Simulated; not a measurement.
# Pa2, LDA with spin-orbit coupling: a self-consistent calculation at fixed positions

Program: an electronic-structure code (development build), plane waves with its own PAW datasets. The cell is a known structure type with other elements put in, at an estimated volume. It was generated, and needn't be a real material.

## Input

Lengths are in Å, energies in eV and positions fractional. Keys for the starting density, mixing and convergence are left out.

```yaml
crystal:
  lattice:
    - [3.321833, 0.0, 0.0]
    - [-1.660916, 2.876798, 0.0]
    - [0.0, 0.0, 5.194705]
  atoms:
    - { symbol: Pa, position: [0.33333, 0.66667, 0.25] }
    - { symbol: Pa, position: [0.66666, 0.33333, 0.75] }
kpoints:
  mp_grid: { grid: [6, 6, 4], shift: [0.0, 0.0, 0.0] }
magnetization:
  noncollinear: true
  spin_orbit: true
scf:
  occupations: { method: fermi_dirac, width: 0.0161 }
hamiltonian:
  pseudopotentials: { kind: paw_fr }
  xc: lda
basis:
  ecutwfc: 420
```

## Result

- Free energy: -26707.9259 eV per cell, -13353.9630 eV per atom (its zero depends on the PAW datasets)
- Energy extrapolated to zero smearing: -26707.9238 eV per cell
- Valence electrons: 26
- k-points at the start of the run: 21
- Spin: spinor wavefunctions, with every site's spin moment under 0.01 μB

Electrons near each atom are the smooth valence density's integral over a sphere (radii in Å: Pa 1.40). The spheres may overlap, only waves up to 11 Å⁻¹ are summed, and the values aren't ionic charges.

| Atom | Electrons |
|---|---|
| Pa 1 | 9.99 |
| Pa 2 | 9.99 |

Long-wave Fourier components of the smooth valence density, as its integral over the cell times exp(-iG·r), in electrons:

| h k l | d, Å | Re | Im |
|---|---|---|---|
| 0 1 0 | 2.877 | -4.36 | 0.00 |
| 1 0 0 | 2.877 | -4.36 | 0.00 |
| 1 -1 0 | 2.877 | -4.36 | 0.00 |
| 0 0 2 | 2.597 | -6.86 | 0.00 |
| 0 1 1 | 2.517 | 5.53 | 0.00 |
| 0 1 -1 | 2.517 | -5.53 | 0.00 |
| 1 0 1 | 2.517 | -5.53 | 0.00 |
| 1 0 -1 | 2.517 | 5.53 | 0.00 |
| 1 -1 1 | 2.517 | 5.53 | 0.00 |
| 1 -1 -1 | 2.517 | -5.53 | 0.00 |
| 0 1 2 | 1.928 | 1.40 | 0.00 |
| 0 1 -2 | 1.928 | 1.40 | 0.00 |
| 1 0 2 | 1.928 | 1.40 | 0.00 |
| 1 0 -2 | 1.928 | 1.40 | 0.00 |

This state isn't known to be the ground state.
